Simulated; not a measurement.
# Si4Ta4Ir4, a composed functional: a self-consistent calculation at fixed positions

Program: an electronic-structure code (development build), plane waves with its own PAW datasets. The cell is strained, with displaced atoms. It was generated, and needn't be a real material.

## Input

Lengths are in Å, energies in eV and positions fractional. Keys for the starting density, mixing and convergence are left out.

```yaml
crystal:
  lattice:
    - [6.244303, 0.180117, -0.012537]
    - [0.106891, 3.721378, -0.075608]
    - [-0.014279, -0.145106, 7.032013]
  atoms:
    - { symbol: Si, position: [0.714842, 0.238403, 0.403034] }
    - { symbol: Si, position: [0.755916, 0.762678, 0.867498] }
    - { symbol: Si, position: [0.24665, 0.237939, 0.138627] }
    - { symbol: Si, position: [0.306947, 0.753298, 0.643435] }
    - { symbol: Ta, position: [0.982406, 0.243655, 0.636959] }
    - { symbol: Ta, position: [0.479828, 0.756071, 0.150372] }
    - { symbol: Ta, position: [0.502306, 0.229734, 0.803713] }
    - { symbol: Ta, position: [0.025839, 0.722508, 0.328099] }
    - { symbol: Ir, position: [0.355783, 0.244234, 0.439596] }
    - { symbol: Ir, position: [0.139812, 0.771336, 0.929797] }
    - { symbol: Ir, position: [0.862564, 0.230167, 0.096744] }
    - { symbol: Ir, position: [0.62282, 0.772407, 0.566523] }
kpoints:
  mp_grid: { grid: [3, 5, 3], shift: [0.5, 0.5, 0.5] }
magnetization:
  spin_polarized: false
scf:
  occupations: { method: fermi_dirac, width: 0.0402 }
  lower_state_search: "off"
hamiltonian:
  pseudopotentials: { kind: paw }
  xc: { exchange: rpbe, correlation: lda }
basis:
  ecutwfc: 420
```

## Result

- Free energy: -90881.9344 eV per cell, -7573.4945 eV per atom (its zero depends on the PAW datasets)
- Energy extrapolated to zero smearing: -90881.9257 eV per cell
- Valence electrons: 136
- k-points at the start of the run: 23
- Spin: not polarised

Electrons near each atom are the smooth valence density's integral over a sphere (radii in Å: Si 1.40, Ta 1.40, Ir 1.40). The spheres may overlap, only waves up to 11 Å⁻¹ are summed, and the values aren't ionic charges.

| Atom | Electrons |
|---|---|
| Si 1 | 4.99 |
| Si 2 | 4.48 |
| Si 3 | 4.90 |
| Si 4 | 5.29 |
| Ta 5 | 11.47 |
| Ta 6 | 11.59 |
| Ta 7 | 11.79 |
| Ta 8 | 11.48 |
| Ir 9 | 16.96 |
| Ir 10 | 16.58 |
| Ir 11 | 16.49 |
| Ir 12 | 17.23 |

Long-wave Fourier components of the smooth valence density, as the integral over the cell of the density times exp(-iG·r), in electrons:

| h k l | d, Å | Re | Im |
|---|---|---|---|
| 0 0 1 | 7.028 | -4.50 | -0.98 |
| 1 0 0 | 6.237 | -2.33 | -3.17 |
| 1 0 -1 | 4.670 | 14.3 | 4.20 |
| 1 0 1 | 4.659 | 11.8 | -5.79 |
| 0 1 0 | 3.714 | 5.99 | -0.23 |
| 0 0 2 | 3.514 | 13.0 | -6.37 |
| 0 1 -1 | 3.341 | 0.35 | 2.49 |
| 1 1 0 | 3.275 | 1.62 | -0.52 |
| 0 1 1 | 3.230 | 2.81 | 6.92 |
| 2 0 0 | 3.118 | 16.5 | 0.99 |
| 1 -1 0 | 3.114 | -4.87 | 2.32 |
| 1 0 -2 | 3.064 | -20.6 | -3.06 |
| 1 0 2 | 3.058 | 20.0 | -0.71 |
| 1 1 -1 | 3.012 | 27.0 | 1.42 |

This state isn't known to be the ground state.
